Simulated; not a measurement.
# SrBr2Al2, r2SCAN: a self-consistent calculation at fixed positions

Program: an electronic-structure code (development build), plane waves with its own PAW datasets. The cell is a known structure type with other elements put in, at an estimated volume. It was generated, and needn't be a real material.

## Input

Lengths are in Å, energies in eV and positions fractional. Keys for the starting density, mixing and convergence are left out.

```yaml
crystal:
  lattice:
    - [2.257451, 3.910019, 0.0]
    - [-2.257451, 3.910019, 0.0]
    - [0.0, 0.0, 7.842688]
  atoms:
    - { symbol: Sr, position: [0.0, 0.0, 0.0] }
    - { symbol: Br, position: [0.33333, 0.33334, 0.2684] }
    - { symbol: Br, position: [0.66667, 0.66666, 0.7316] }
    - { symbol: Al, position: [0.33333, 0.33334, 0.6383] }
    - { symbol: Al, position: [0.66667, 0.66666, 0.3617] }
kpoints:
  mp_grid: { grid: [5, 5, 3], shift: [0.0, 0.0, 0.0] }
magnetization:
  spin_polarized: false
scf:
  occupations: { method: gaussian, width: 0.1049 }
  lower_state_search: "off"
hamiltonian:
  pseudopotentials: { kind: paw }
  xc: r2scan
basis:
  ecutwfc: 500
```

## Result

- Free energy: -10220.9161 eV per cell, -2044.1832 eV per atom (its zero depends on the PAW datasets)
- Energy extrapolated to zero smearing: -10220.9071 eV per cell
- Valence electrons: 30
- k-points at the start of the run: 12
- Spin: not polarised

Electrons near each atom are the smooth valence density's integral over a sphere (radii in Å: Sr 1.40, Br 1.40, Al 1.40). The spheres may overlap, only waves up to 11 Å⁻¹ are summed, and the values aren't ionic charges.

| Atom | Electrons |
|---|---|
| Sr 1 | 7.97 |
| Br 2 | 6.18 |
| Br 3 | 6.18 |
| Al 4 | 1.86 |
| Al 5 | 1.86 |

Long-wave Fourier components of the smooth valence density, as its integral over the cell times exp(-iG·r), in electrons:

| h k l | d, Å | Re | Im |
|---|---|---|---|
| 0 0 1 | 7.843 | 4.09 | 0.00 |
| 0 0 2 | 3.921 | -2.39 | 0.00 |
| 0 1 0 | 3.910 | 0.64 | 0.00 |
| 1 0 0 | 3.910 | 0.64 | 0.00 |
| 1 1 0 | 3.910 | 0.64 | 0.00 |
| 0 1 1 | 3.499 | 1.18 | 0.00 |
| 0 1 -1 | 3.499 | 11.3 | 0.00 |
| 1 0 1 | 3.499 | 1.18 | 0.00 |
| 1 0 -1 | 3.499 | 11.3 | 0.00 |
| 1 1 1 | 3.499 | 11.3 | 0.00 |
| 1 1 -1 | 3.499 | 1.18 | 0.00 |
| 0 1 2 | 2.769 | 7.08 | 0.00 |
| 0 1 -2 | 2.769 | 6.19 | 0.00 |
| 1 0 2 | 2.769 | 7.08 | 0.00 |

This state isn't known to be the ground state.
